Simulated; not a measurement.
# Au4Sn4, HSE06: a self-consistent calculation at fixed positions

Program: an electronic-structure code (development build), plane waves with its own PAW datasets. The cell is a known structure type with other elements put in, at an estimated volume. It was generated, and needn't be a real material.

## Input

Lengths are in Å, energies in eV and positions fractional. Keys for the starting density, mixing and convergence are left out.

```yaml
crystal:
  lattice:
    - [5.453135, 0.0, 0.0]
    - [0.0, 5.453135, 0.0]
    - [0.0, 0.0, 5.453135]
  atoms:
    - { symbol: Au, position: [0.15, 0.15, 0.15] }
    - { symbol: Au, position: [0.35, 0.85, 0.65] }
    - { symbol: Au, position: [0.65, 0.35, 0.85] }
    - { symbol: Au, position: [0.85, 0.65, 0.35] }
    - { symbol: Sn, position: [0.844, 0.844, 0.844] }
    - { symbol: Sn, position: [0.656, 0.156, 0.344] }
    - { symbol: Sn, position: [0.344, 0.656, 0.156] }
    - { symbol: Sn, position: [0.156, 0.344, 0.656] }
kpoints:
  mp_grid: { grid: [2, 2, 2], shift: [0, 0, 0] }
magnetization:
  spin_polarized: false
scf:
  occupations: { method: fermi_dirac, width: 0.0467 }
hamiltonian:
  pseudopotentials: { kind: paw }
  xc: hse06
basis:
  ecutwfc: 420
```

## Result

The hybrid ran on the mesh above. Its free energy and density were then corrected to a 4×4×4 mesh, by adding the change that a PBE run showed between the two meshes.

- Free energy: -76721.6309 eV per cell, -9590.2039 eV per atom (its zero depends on the PAW datasets)
- Valence electrons: 132
- k-points at the start of the run: 4
- Spin: not polarised

Electrons near each atom are the smooth valence density's integral over a sphere (radii in Å: Au 1.40, Sn 1.40). The spheres may overlap, only waves up to 11 Å⁻¹ are summed, and the values aren't ionic charges.

| Atom | Electrons |
|---|---|
| Au 1 | 17.92 |
| Au 2 | 17.92 |
| Au 3 | 17.92 |
| Au 4 | 17.92 |
| Sn 5 | 12.23 |
| Sn 6 | 12.23 |
| Sn 7 | 12.23 |
| Sn 8 | 12.23 |

Long-wave Fourier components of the smooth valence density, as the integral over the cell of the density times exp(-iG·r), in electrons:

| h k l | d, Å | Re | Im |
|---|---|---|---|
| 0 1 1 | 3.856 | 0.00 | -8.70 |
| 0 1 -1 | 3.856 | 0.00 | -8.70 |
| 1 0 1 | 3.856 | 0.00 | -8.70 |
| 1 0 -1 | 3.856 | 0.00 | 8.70 |
| 1 1 0 | 3.856 | 0.00 | -8.70 |
| 1 -1 0 | 3.856 | 0.00 | -8.70 |
| 1 1 1 | 3.148 | 15.8 | 6.54 |
| 1 1 -1 | 3.148 | 15.8 | -6.54 |
| 1 -1 1 | 3.148 | 15.8 | -6.54 |
| 1 -1 -1 | 3.148 | 15.8 | 6.54 |
| 0 0 2 | 2.727 | -24.6 | 0.00 |
| 0 2 0 | 2.727 | -24.6 | 0.00 |
| 2 0 0 | 2.727 | -24.6 | 0.00 |
| 0 1 2 | 2.439 | 0.00 | -7.33 |

This state isn't known to be the ground state.
